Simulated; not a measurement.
# H4O4Pb4Br4, PBE: a self-consistent calculation at fixed positions

Program: an electronic-structure code (development build), plane waves with its own PAW datasets. The cell matches entry 1521754 of the Crystallography Open Database, at 0.974 times its volume per atom.

## Input

Lengths are in Å, energies in eV and positions fractional. Keys for the starting density, mixing and convergence are left out.

```yaml
crystal:
  lattice:
    - [7.32594, 0.0, 0.0]
    - [0.0, 4.052289, 0.0]
    - [0.0, 0.0, 9.933362]
  atoms:
    - { symbol: H, position: [0.2985, 0.25, 0.3863] }
    - { symbol: H, position: [0.2015, 0.75, 0.8863] }
    - { symbol: H, position: [0.7985, 0.25, 0.1137] }
    - { symbol: H, position: [0.7015, 0.75, 0.6137] }
    - { symbol: O, position: [0.379, 0.25, 0.4617] }
    - { symbol: O, position: [0.121, 0.75, 0.9617] }
    - { symbol: O, position: [0.879, 0.25, 0.0383] }
    - { symbol: O, position: [0.621, 0.75, 0.5383] }
    - { symbol: Pb, position: [0.1941, 0.25, 0.0832] }
    - { symbol: Pb, position: [0.3059, 0.75, 0.5832] }
    - { symbol: Pb, position: [0.6941, 0.25, 0.4168] }
    - { symbol: Pb, position: [0.8059, 0.75, 0.9168] }
    - { symbol: Br, position: [0.0536, 0.75, 0.32] }
    - { symbol: Br, position: [0.4464, 0.25, 0.82] }
    - { symbol: Br, position: [0.5536, 0.75, 0.18] }
    - { symbol: Br, position: [0.9464, 0.25, 0.68] }
kpoints:
  mp_grid: { grid: [3, 5, 2], shift: [0.0, 0.5, 0.5] }
magnetization:
  spin_polarized: false
scf:
  occupations: { method: fermi_dirac }
  lower_state_search: "off"
hamiltonian:
  pseudopotentials: { kind: paw }
  xc: pbe
basis:
  ecutwfc: 420
```

## Result

- Free energy: -61098.3357 eV per cell, -3818.6460 eV per atom (its zero depends on the PAW datasets)
- Energy extrapolated to zero smearing: -61098.3357 eV per cell
- Valence electrons: 112
- k-points at the start of the run: 6
- Spin: not polarised

Electrons near each atom are the smooth valence density's integral over a sphere (radii in Å: H 0.66, O 0.95, Pb 1.40, Br 1.40). The spheres may overlap, only waves up to 11 Å⁻¹ are summed, and the values aren't ionic charges.

| Atom | Electrons |
|---|---|
| H 1 | 1.09 |
| H 2 | 1.09 |
| H 3 | 1.09 |
| H 4 | 1.09 |
| O 5 | 5.85 |
| O 6 | 5.85 |
| O 7 | 5.85 |
| O 8 | 5.85 |
| Pb 9 | 11.85 |
| Pb 10 | 11.85 |
| Pb 11 | 11.85 |
| Pb 12 | 11.85 |
| Br 13 | 6.07 |
| Br 14 | 6.07 |
| Br 15 | 6.07 |
| Br 16 | 6.07 |

Long-wave Fourier components of the smooth valence density, as its integral over the cell times exp(-iG·r), in electrons:

| h k l | d, Å | Re | Im |
|---|---|---|---|
| 1 0 1 | 5.896 | 21.1 | 0.00 |
| 1 0 -1 | 5.896 | 21.1 | 0.00 |
| 0 0 2 | 4.967 | 28.0 | 0.00 |
| 1 0 2 | 4.111 | -17.6 | 0.00 |
| 1 0 -2 | 4.111 | 17.6 | 0.00 |
| 0 1 1 | 3.752 | -9.88 | 0.00 |
| 0 1 -1 | 3.752 | 9.88 | 0.00 |
| 2 0 0 | 3.663 | -15.9 | 0.00 |
| 2 0 1 | 3.437 | -13.5 | 0.00 |
| 2 0 -1 | 3.437 | 13.5 | 0.00 |
| 1 1 1 | 3.340 | -14.2 | 0.00 |
| 1 1 -1 | 3.340 | -14.2 | 0.00 |
| 1 -1 1 | 3.340 | 14.2 | 0.00 |
| 1 -1 -1 | 3.340 | 14.2 | 0.00 |

This state isn't known to be the ground state.
